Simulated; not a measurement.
# PbCoO3, HSE06: a self-consistent calculation at fixed positions

Program: an electronic-structure code (development build), plane waves with its own PAW datasets. The cell is a known structure type with other elements put in, at an estimated volume. It was generated, and needn't be a real material.

## Input

Lengths are in Å, energies in eV and positions fractional. Keys for the starting density, mixing and convergence are left out.

```yaml
crystal:
  lattice:
    - [3.92538782, 0.0, 0.0]
    - [0.0, 3.92538782, 0.0]
    - [0.0, 0.0, 3.99077277]
  atoms:
    - { symbol: Pb, position: [0.0, 0.0, 0.0], spin: 0.0 }
    - { symbol: Co, position: [0.5, 0.5, 0.523], spin: 3.0 }
    - { symbol: O, position: [0.5, 0.5, 0.061], spin: 0.0 }
    - { symbol: O, position: [0.5, 0.0, 0.563], spin: 0.0 }
    - { symbol: O, position: [0.0, 0.5, 0.563], spin: 0.0 }
kpoints:
  mp_grid: { grid: [5, 5, 5], shift: [0, 0, 0] }
magnetization:
  spin_polarized: true
scf:
  occupations: { method: fermi_dirac, width: 0.0273 }
hamiltonian:
  pseudopotentials: { kind: paw }
  xc: hse06
basis:
  ecutwfc: 420
```

## Result

- Free energy: -18731.8879 eV per cell, -3746.3776 eV per atom (its zero depends on the PAW datasets)
- Energy extrapolated to zero smearing: -18731.8870 eV per cell
- Valence electrons: 49
- k-points at the start of the run: 18
- Spin: collinear
- Total spin moment of the cell: about 3.3 μB

Electrons near each atom are the smooth valence density's integral over a sphere (radii in Å: Pb 1.40, Co 1.39, O 0.95). The spheres may overlap, only waves up to 11 Å⁻¹ are summed, and the values aren't ionic charges. The spin moments are the program's own, from other spheres that don't overlap.

| Atom | Electrons | Spin moment, μB |
|---|---|---|
| Pb 1 | 11.71 | 0.03 |
| Co 2 | 17.04 | 2.65 |
| O 3 | 5.62 | 0.30 |
| O 4 | 5.63 | 0.02 |
| O 5 | 5.63 | 0.02 |

Long-wave Fourier components of the smooth valence density, as the integral over the cell of the density times exp(-iG·r), in electrons:

| h k l | d, Å | Re | Im |
|---|---|---|---|
| 0 0 1 | 3.991 | -9.02 | 3.98 |
| 0 1 0 | 3.925 | -9.46 | 0.00 |
| 1 0 0 | 3.925 | -9.46 | 0.00 |
| 0 1 1 | 2.799 | 14.6 | -0.09 |
| 0 1 -1 | 2.799 | 14.6 | 0.09 |
| 1 0 1 | 2.799 | 14.6 | -0.09 |
| 1 0 -1 | 2.799 | 14.6 | 0.09 |
| 1 1 0 | 2.776 | 14.3 | 0.00 |
| 1 -1 0 | 2.776 | 14.3 | 0.00 |
| 1 1 1 | 2.279 | 4.81 | -2.61 |
| 1 1 -1 | 2.279 | 4.81 | 2.61 |
| 1 -1 1 | 2.279 | 4.81 | -2.61 |
| 1 -1 -1 | 2.279 | 4.81 | 2.61 |
| 0 0 2 | 1.995 | 19.8 | -9.05 |

This state isn't known to be the ground state. A hybrid can settle in a wrong state on a partly filled d or f shell, so these values are doubtful.
